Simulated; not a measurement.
# C4K2Co2, r2SCAN: a self-consistent calculation at fixed positions

Program: an electronic-structure code (development build), plane waves with its own PAW datasets. The cell is a known structure type with other elements put in, at an estimated volume. It was generated, and needn't be a real material.

## Input

Lengths are in Å, energies in eV and positions fractional. Keys for the starting density, mixing and convergence are left out.

```yaml
crystal:
  lattice:
    - [4.82145775, 0.0, 0.0]
    - [0.0, 4.82145775, 0.0]
    - [0.0, 0.0, 7.47091217]
  atoms:
    - { symbol: C, position: [0.1223, 0.5, 0.5] }
    - { symbol: C, position: [0.5, 0.1223, 0.0] }
    - { symbol: C, position: [0.8777, 0.5, 0.5] }
    - { symbol: C, position: [0.5, 0.8777, 0.0] }
    - { symbol: K, position: [0.0, 0.0, 0.25] }
    - { symbol: K, position: [0.0, 0.0, 0.75] }
    - { symbol: Co, position: [0.5, 0.5, 0.0] }
    - { symbol: Co, position: [0.5, 0.5, 0.5] }
kpoints:
  mp_grid: { grid: [4, 4, 3], shift: [0.5, 0.5, 0.5] }
magnetization:
  spin_polarized: false
scf:
  occupations: { method: cold, width: 0.0627 }
  lower_state_search: "off"
hamiltonian:
  pseudopotentials: { kind: paw }
  xc: r2scan
basis:
  ecutwfc: 500
```

## Result

- Free energy: -14347.4638 eV per cell, -1793.4330 eV per atom (its zero depends on the PAW datasets)
- Energy extrapolated to zero smearing: -14347.4643 eV per cell
- Valence electrons: 68
- k-points at the start of the run: 6
- Spin: not polarised

Electrons near each atom are the smooth valence density's integral over a sphere (radii in Å: C 1.06, K 1.40, Co 1.39). The spheres may overlap, only waves up to 11 Å⁻¹ are summed, and the values aren't ionic charges.

| Atom | Electrons |
|---|---|
| C 1 | 4.56 |
| C 2 | 4.56 |
| C 3 | 4.56 |
| C 4 | 4.56 |
| K 5 | 7.85 |
| K 6 | 7.85 |
| Co 7 | 16.92 |
| Co 8 | 16.92 |

Long-wave Fourier components of the smooth valence density, as its integral over the cell times exp(-iG·r), in electrons:

| h k l | d, Å | Re | Im |
|---|---|---|---|
| 0 1 0 | 4.822 | -18.1 | 0.00 |
| 1 0 0 | 4.822 | -18.1 | 0.00 |
| 0 1 1 | 4.051 | 10.4 | 0.00 |
| 0 1 -1 | 4.051 | 10.4 | 0.00 |
| 1 0 1 | 4.051 | -10.4 | 0.00 |
| 1 0 -1 | 4.051 | -10.4 | 0.00 |
| 0 0 2 | 3.736 | 27.2 | 0.00 |
| 1 1 0 | 3.409 | 30.0 | 0.00 |
| 1 -1 0 | 3.409 | 30.0 | 0.00 |
| 0 1 2 | 2.953 | -36.3 | 0.00 |
| 0 1 -2 | 2.953 | -36.3 | 0.00 |
| 1 0 2 | 2.953 | -36.3 | 0.00 |
| 1 0 -2 | 2.953 | -36.3 | 0.00 |
| 1 1 2 | 2.518 | 8.91 | 0.00 |

This state isn't known to be the ground state.
